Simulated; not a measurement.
# Sc4Si4Er3, LDA: a self-consistent calculation at fixed positions

Program: an electronic-structure code (development build), plane waves with its own PAW datasets. The cell is a crystal's, with a point defect. It was generated, and needn't be a real material.

## Input

Lengths are in Å, energies in eV and positions fractional. Keys for the starting density, mixing and convergence are left out.

```yaml
crystal:
  lattice:
    - [-2.072079, 2.0125, 7.722352]
    - [4.186267, 0.051746, -0.002635]
    - [0.103492, 8.480213, -0.089344]
  atoms:
    - { symbol: Sc, position: [0.999556, 0.978032, 0.237732] }
    - { symbol: Sc, position: [0.985849, 0.007961, 0.760459] }
    - { symbol: Sc, position: [0.991457, 0.485327, 0.008683] }
    - { symbol: Sc, position: [0.998763, 0.494347, 0.487189] }
    - { symbol: Si, position: [0.246154, 0.112318, 0.935007] }
    - { symbol: Si, position: [0.241006, 0.123384, 0.426943] }
    - { symbol: Si, position: [0.762636, 0.906771, 0.568806] }
    - { symbol: Si, position: [0.747316, 0.870658, 0.096748] }
    - { symbol: Er, position: [0.65494, 0.311912, 0.841498] }
    - { symbol: Er, position: [0.651515, 0.31907, 0.33518] }
    - { symbol: Er, position: [0.338697, 0.651948, 0.663159] }
kpoints:
  mp_grid: { grid: [3, 5, 3], shift: [0.5, 0.5, 0.0] }
magnetization:
  spin_polarized: false
scf:
  occupations: { method: fermi_dirac }
  lower_state_search: "off"
hamiltonian:
  pseudopotentials: { kind: paw }
  xc: lda
basis:
  ecutwfc: 420
```

## Result

- Free energy: -46379.7654 eV per cell, -4216.3423 eV per atom (its zero depends on the PAW datasets)
- Energy extrapolated to zero smearing: -46378.8239 eV per cell
- Valence electrons: 126
- k-points at the start of the run: 23
- Spin: not polarised

Electrons near each atom are the smooth valence density's integral over a sphere (radii in Å: Sc 1.40, Si 1.40, Er 1.40). The spheres may overlap, only waves up to 11 Å⁻¹ are summed, and the values aren't ionic charges.

| Atom | Electrons |
|---|---|
| Sc 1 | 9.73 |
| Sc 2 | 9.63 |
| Sc 3 | 9.68 |
| Sc 4 | 9.66 |
| Si 5 | 3.18 |
| Si 6 | 3.16 |
| Si 7 | 3.33 |
| Si 8 | 3.35 |
| Er 9 | 19.96 |
| Er 10 | 20.00 |
| Er 11 | 19.96 |

Long-wave Fourier components of the smooth valence density, as its integral over the cell times exp(-iG·r), in electrons:

| h k l | d, Å | Re | Im |
|---|---|---|---|
| 0 0 1 | 8.220 | -8.71 | 15.0 |
| 1 0 0 | 7.742 | 6.22 | 17.6 |
| 1 0 1 | 6.484 | 20.2 | -0.06 |
| 1 0 -1 | 5.052 | -7.32 | 17.8 |
| 0 0 2 | 4.110 | -18.4 | 15.2 |
| 1 0 2 | 4.066 | -18.2 | -15.8 |
| 1 -1 0 | 4.041 | -19.0 | -12.5 |
| 0 1 0 | 4.040 | -17.3 | -17.7 |
| 2 0 1 | 3.889 | -10.3 | -15.1 |
| 2 0 0 | 3.871 | 3.36 | -13.8 |
| 0 1 1 | 3.757 | -3.99 | -14.1 |
| 1 -1 1 | 3.687 | -11.9 | -13.7 |
| 1 -1 -1 | 3.570 | 18.6 | -2.80 |
| 0 1 -1 | 3.506 | 15.2 | -1.21 |

This state isn't known to be the ground state.
